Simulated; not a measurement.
# V2Mg2O8Li2, r2SCAN: a self-consistent calculation at fixed positions

Program: an electronic-structure code (development build), plane waves with its own PAW datasets. The cell is disordered. It was generated, and needn't be a real material.

## Input

Lengths are in Å, energies in eV and positions fractional. Keys for the starting density, mixing and convergence are left out.

```yaml
crystal:
  lattice:
    - [4.551196, 0.45946, -2.52212]
    - [0.381788, 6.524621, 0.226827]
    - [0.775169, -0.585928, 4.832986]
  atoms:
    - { symbol: V, position: [0.254809, 0.374788, 0.138963] }
    - { symbol: V, position: [0.044575, 0.807582, 0.95663] }
    - { symbol: Mg, position: [0.774723, 0.224924, 0.127569] }
    - { symbol: Mg, position: [0.656044, 0.085317, 0.572961] }
    - { symbol: O, position: [0.608181, 0.738426, 0.90392] }
    - { symbol: O, position: [0.023404, 0.932427, 0.479442] }
    - { symbol: O, position: [0.385216, 0.025593, 0.118943] }
    - { symbol: O, position: [0.973486, 0.349489, 0.603097] }
    - { symbol: O, position: [0.199463, 0.120524, 0.411164] }
    - { symbol: O, position: [0.363044, 0.926504, 0.707954] }
    - { symbol: O, position: [0.717067, 0.909598, 0.193357] }
    - { symbol: O, position: [0.106291, 0.116302, 0.770011] }
    - { symbol: Li, position: [0.315052, 0.532313, 0.677] }
    - { symbol: Li, position: [0.831548, 0.603436, 0.320246] }
kpoints:
  mp_grid: { grid: [4, 3, 4], shift: [0.0, 0.0, 0.0] }
magnetization:
  spin_polarized: false
scf:
  occupations: { method: fermi_dirac, width: 0.0551 }
  lower_state_search: "off"
hamiltonian:
  pseudopotentials: { kind: paw }
  xc: r2scan
basis:
  ecutwfc: 500
```

## Result

- Free energy: -14615.1978 eV per cell, -1043.9427 eV per atom (its zero depends on the PAW datasets)
- Energy extrapolated to zero smearing: -14615.1365 eV per cell
- Valence electrons: 100
- k-points at the start of the run: 26
- Spin: not polarised

Electrons near each atom are the smooth valence density's integral over a sphere (radii in Å: V 1.40, Mg 1.40, O 0.95, Li 1.40). The spheres may overlap, only waves up to 11 Å⁻¹ are summed, and the values aren't ionic charges.

| Atom | Electrons |
|---|---|
| V 1 | 11.81 |
| V 2 | 11.71 |
| Mg 3 | 9.15 |
| Mg 4 | 9.22 |
| O 5 | 5.50 |
| O 6 | 5.58 |
| O 7 | 5.54 |
| O 8 | 5.51 |
| O 9 | 5.56 |
| O 10 | 5.50 |
| O 11 | 5.60 |
| O 12 | 5.53 |
| Li 13 | 2.84 |
| Li 14 | 2.94 |

Long-wave Fourier components of the smooth valence density, as its integral over the cell times exp(-iG·r), in electrons:

| h k l | d, Å | Re | Im |
|---|---|---|---|
| 0 1 0 | 6.487 | 25.3 | -8.45 |
| 1 0 0 | 4.874 | 10.4 | -5.63 |
| 0 0 1 | 4.621 | 8.58 | -3.12 |
| 1 0 -1 | 4.130 | -5.02 | -4.56 |
| 1 1 0 | 4.103 | -4.81 | 3.15 |
| 0 1 -1 | 3.829 | 3.55 | 5.27 |
| 1 -1 0 | 3.718 | 1.11 | 3.95 |
| 0 1 1 | 3.702 | -15.1 | 13.1 |
| 1 1 -1 | 3.687 | -10.9 | 0.30 |
| 1 -1 -1 | 3.310 | 2.39 | 2.41 |
| 0 2 0 | 3.243 | -0.96 | 7.47 |
| 1 0 1 | 2.896 | 1.60 | -0.76 |
| 1 2 0 | 2.837 | -0.10 | -1.19 |
| 1 2 -1 | 2.712 | 2.10 | -8.02 |

This state isn't known to be the ground state.
